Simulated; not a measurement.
# BOs3Nd, a composed functional: a self-consistent calculation at fixed positions

Program: an electronic-structure code (development build), plane waves with its own PAW datasets. The cell is a known structure type with other elements put in, at an estimated volume. It was generated, and needn't be a real material.

## Input

Lengths are in Å, energies in eV and positions fractional. Keys for the starting density, mixing and convergence are left out.

```yaml
crystal:
  lattice:
    - [4.191078, 0.0, 0.0]
    - [0.0, 4.191078, 0.0]
    - [0.0, 0.0, 4.191078]
  atoms:
    - { symbol: B, position: [0.5, 0.5, 0.5] }
    - { symbol: Os, position: [0.0, 0.5, 0.5] }
    - { symbol: Os, position: [0.5, 0.0, 0.5] }
    - { symbol: Os, position: [0.5, 0.5, 0.0] }
    - { symbol: Nd, position: [0.0, 0.0, 0.0] }
kpoints:
  mp_grid: { grid: [3, 3, 3], shift: [0, 0, 0] }
magnetization:
  spin_polarized: false
scf:
  occupations: { method: fermi_dirac }
hamiltonian:
  pseudopotentials: { kind: paw }
  xc:
    exchange: pbe
    correlation: pbe
    exx: { coeff: 0.211, omega: 0.33 }
basis:
  ecutwfc: 420
```

## Result

The hybrid ran on the mesh above. Its free energy and density were then corrected to a 4×4×4 mesh, by adding the change that a PBE run showed between the two meshes.

- Free energy: -41643.8276 eV per cell, -8328.7655 eV per atom (its zero depends on the PAW datasets)
- Valence electrons: 65
- k-points at the start of the run: 4
- Spin: not polarised

Electrons near each atom are the smooth valence density's integral over a sphere (radii in Å: B 1.15, Os 1.40, Nd 1.40). The spheres may overlap, only waves up to 11 Å⁻¹ are summed, and the values aren't ionic charges.

| Atom | Electrons |
|---|---|
| B 1 | 3.83 |
| Os 2 | 15.06 |
| Os 3 | 15.06 |
| Os 4 | 15.06 |
| Nd 5 | 11.74 |

Long-wave Fourier components of the smooth valence density, as its integral over the cell times exp(-iG·r), in electrons:

| h k l | d, Å | Re | Im |
|---|---|---|---|
| 0 0 1 | 4.191 | -4.64 | 0.00 |
| 0 1 0 | 4.191 | -4.64 | 0.00 |
| 1 0 0 | 4.191 | -4.64 | 0.00 |
| 0 1 1 | 2.963 | -1.30 | 0.00 |
| 0 1 -1 | 2.963 | -1.30 | 0.00 |
| 1 0 1 | 2.963 | -1.30 | 0.00 |
| 1 0 -1 | 2.963 | -1.30 | 0.00 |
| 1 1 0 | 2.963 | -1.30 | 0.00 |
| 1 -1 0 | 2.963 | -1.30 | 0.00 |
| 1 1 1 | 2.420 | 24.4 | 0.00 |
| 1 1 -1 | 2.420 | 24.4 | 0.00 |
| 1 -1 1 | 2.420 | 24.4 | 0.00 |
| 1 -1 -1 | 2.420 | 24.4 | 0.00 |
| 0 0 2 | 2.095 | 20.4 | 0.00 |

This state isn't known to be the ground state.
